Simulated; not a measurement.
# Te, r2SCAN: a self-consistent calculation at fixed positions

Program: an electronic-structure code (development build), plane waves with its own PAW datasets. The system is an isolated atom, molecule or cluster in a periodic box.

## Input

Lengths are in Å, energies in eV and positions fractional. Keys for the starting density, mixing and convergence are left out.

```yaml
crystal:
  lattice:
    - [11.134799, 0.0, 0.0]
    - [0.0, 10.010036, 0.0]
    - [0.0, 0.0, 8.974191]
  atoms:
    - { symbol: Te, position: [0.825219, 0.194635, 0.469165] }
kpoints:
  mp_grid: { grid: [1, 1, 1], shift: [0.0, 0.0, 0.0] }
magnetization:
  spin_polarized: false
scf:
  occupations: { method: gaussian, width: 0.1605 }
  lower_state_search: "off"
hamiltonian:
  pseudopotentials: { kind: paw }
  xc: r2scan
basis:
  ecutwfc: 500
```

## Result

- Free energy: -6991.6305 eV per cell, -6991.6305 eV per atom (its zero depends on the PAW datasets)
- Energy extrapolated to zero smearing: -6991.5067 eV per cell
- Valence electrons: 16
- k-points at the start of the run: 1
- Spin: not polarised

Electrons near each atom are the smooth valence density's integral over a sphere (radii in Å: Te 1.40). The spheres may overlap, only waves up to 11 Å⁻¹ are summed, and the values aren't ionic charges.

| Atom | Electrons |
|---|---|
| Te 1 | 13.81 |

Long-wave Fourier components of the smooth valence density, as its integral over the cell times exp(-iG·r), in electrons:

| h k l | d, Å | Re | Im |
|---|---|---|---|
| 1 0 0 | 11.135 | 6.94 | 13.6 |
| 0 1 0 | 10.010 | 5.13 | -14.2 |
| 0 0 1 | 8.974 | -14.6 | -2.86 |
| 1 1 0 | 7.444 | 14.3 | -1.79 |
| 1 -1 0 | 7.444 | -9.80 | 10.5 |
| 1 0 1 | 6.987 | -3.90 | -13.6 |
| 1 0 -1 | 6.987 | -8.77 | -11.1 |
| 0 1 1 | 6.682 | -7.23 | 12.0 |
| 0 1 -1 | 6.682 | -2.15 | 13.9 |
| 1 1 1 | 5.729 | -13.4 | -0.93 |
| 1 1 -1 | 5.729 | -12.8 | 4.21 |
| 1 -1 1 | 5.729 | 10.9 | -7.88 |
| 1 -1 -1 | 5.729 | 7.10 | -11.4 |
| 2 0 0 | 5.567 | -7.79 | 10.8 |

This state isn't known to be the ground state.
